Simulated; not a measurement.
# LaHg3, a composed functional: a self-consistent calculation at fixed positions

Program: an electronic-structure code (development build), plane waves with its own PAW datasets. The cell is a known structure type with other elements put in, at an estimated volume, with no exact symmetry. It was generated, and needn't be a real material.

## Input

Lengths are in Å, energies in eV and positions fractional. Keys for the starting density, mixing and convergence are left out.

```yaml
crystal:
  lattice:
    - [4.5877367, 0.05547754, -0.03053933]
    - [0.05547754, 4.5785423, -0.09700244]
    - [-0.03053933, -0.09700244, 4.6314633]
  atoms:
    - { symbol: La, position: [0.939098, 0.983179, 0.96298] }
    - { symbol: Hg, position: [0.049671, 0.446884, 0.543358] }
    - { symbol: Hg, position: [0.472824, 0.972756, 0.437781] }
    - { symbol: Hg, position: [0.588997, 0.528506, 0.867846] }
kpoints:
  mp_grid: { grid: [4, 4, 4], shift: [0.5, 0.5, 0.5] }
magnetization:
  spin_polarized: false
scf:
  occupations: { method: methfessel_paxton, width: 0.2376 }
  lower_state_search: "off"
hamiltonian:
  pseudopotentials: { kind: paw }
  xc:
    exchange: { pbe: { weight: 1.0, kappa: 1.225, mu: 0.1464 } }
    correlation: lda
basis:
  ecutwfc: 420
```

## Result

- Free energy: -47614.4499 eV per cell, -11903.6125 eV per atom (its zero depends on the PAW datasets)
- Energy extrapolated to zero smearing: -47614.4489 eV per cell
- Valence electrons: 71
- k-points at the start of the run: 32
- Spin: not polarised

Electrons near each atom are the smooth valence density's integral over a sphere (radii in Å: La 1.40, Hg 1.40). The spheres may overlap, only waves up to 11 Å⁻¹ are summed, and the values aren't ionic charges.

| Atom | Electrons |
|---|---|
| La 1 | 8.38 |
| Hg 2 | 18.78 |
| Hg 3 | 18.71 |
| Hg 4 | 18.87 |

Long-wave Fourier components of the smooth valence density, as its integral over the cell times exp(-iG·r), in electrons:

| h k l | d, Å | Re | Im |
|---|---|---|---|
| 0 0 1 | 4.628 | -13.0 | 11.7 |
| 1 0 0 | 4.587 | -7.92 | 3.47 |
| 0 1 0 | 4.574 | -8.45 | 1.07 |
| 0 1 -1 | 3.324 | -4.66 | 21.5 |
| 1 0 -1 | 3.278 | 1.84 | 11.4 |
| 1 1 0 | 3.278 | -12.1 | -11.7 |
| 1 0 1 | 3.238 | -8.99 | 13.6 |
| 1 -1 0 | 3.201 | -7.18 | 4.28 |
| 0 1 1 | 3.187 | -4.34 | -12.7 |
| 1 1 -1 | 2.726 | 25.6 | -7.85 |
| 1 -1 1 | 2.658 | 29.9 | 1.73 |
| 1 1 1 | 2.627 | 32.2 | 7.63 |
| 1 -1 -1 | 2.608 | 27.3 | -18.3 |
| 0 0 2 | 2.314 | 16.1 | 12.3 |

This state isn't known to be the ground state.
